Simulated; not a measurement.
# O3Zr3N3, PBE0: a self-consistent calculation at fixed positions

Program: an electronic-structure code (development build), plane waves with its own PAW datasets. The cell is a known structure type with other elements put in, at an estimated volume. It was generated, and needn't be a real material.

## Input

Lengths are in Å, energies in eV and positions fractional. Keys for the starting density, mixing and convergence are left out.

```yaml
crystal:
  lattice:
    - [7.43136, 0.0, 0.0]
    - [-3.71568, 6.435751, 0.0]
    - [0.0, 0.0, 4.107072]
  atoms:
    - { symbol: O, position: [0.0, 0.0, 0.5] }
    - { symbol: Zr, position: [0.0, 0.0, 0.0] }
    - { symbol: O, position: [0.3333, 0.6667, 0.5] }
    - { symbol: O, position: [0.6666, 0.3333, 0.5] }
    - { symbol: Zr, position: [0.3333, 0.6667, 0.0] }
    - { symbol: Zr, position: [0.6666, 0.3333, 0.0] }
    - { symbol: "N", position: [0.5, 0.0, 0.0] }
    - { symbol: "N", position: [0.5, 0.5, 0.0] }
    - { symbol: "N", position: [0.0, 0.5, 0.0] }
kpoints:
  mp_grid: { grid: [2, 2, 3], shift: [0, 0, 0] }
magnetization:
  spin_polarized: false
scf:
  occupations: { method: fermi_dirac, width: 0.0321 }
hamiltonian:
  pseudopotentials: { kind: paw }
  xc: pbe0
basis:
  ecutwfc: 420
```

## Result

The hybrid ran on the mesh above. Its free energy and density were then corrected to a 3×3×5 mesh, by adding the change that a PBE run showed between the two meshes.

- Free energy: -15407.6355 eV per cell, -1711.9595 eV per atom (its zero depends on the PAW datasets)
- Valence electrons: 69
- k-points at the start of the run: 6
- Spin: not polarised

Electrons near each atom are the smooth valence density's integral over a sphere (radii in Å: O 0.95, Zr 1.40, N 1.02). The spheres may overlap, only waves up to 11 Å⁻¹ are summed, and the values aren't ionic charges.

| Atom | Electrons |
|---|---|
| O 1 | 5.69 |
| Zr 2 | 9.59 |
| O 3 | 5.64 |
| O 4 | 5.64 |
| Zr 5 | 10.31 |
| Zr 6 | 10.31 |
| N 7 | 4.60 |
| N 8 | 4.59 |
| N 9 | 4.59 |

Long-wave Fourier components of the smooth valence density, as its integral over the cell times exp(-iG·r), in electrons:

| h k l | d, Å | Re | Im |
|---|---|---|---|
| 0 1 0 | 6.436 | -5.12 | 0.00 |
| 1 0 0 | 6.436 | -5.15 | 0.00 |
| 1 -1 0 | 6.436 | -5.15 | 0.00 |
| 0 0 1 | 4.107 | 19.3 | 0.00 |
| 1 1 0 | 3.716 | 32.5 | 0.01 |
| 1 -2 0 | 3.716 | 32.5 | 0.01 |
| 2 -1 0 | 3.716 | 32.5 | 0.02 |
| 0 1 1 | 3.462 | -4.12 | 0.00 |
| 0 1 -1 | 3.462 | -4.12 | 0.00 |
| 1 0 1 | 3.462 | -4.12 | 0.00 |
| 1 0 -1 | 3.462 | -4.12 | 0.00 |
| 1 -1 1 | 3.462 | -4.12 | 0.00 |
| 1 -1 -1 | 3.462 | -4.12 | 0.00 |
| 0 2 0 | 3.218 | 10.8 | 0.00 |

This state isn't known to be the ground state.
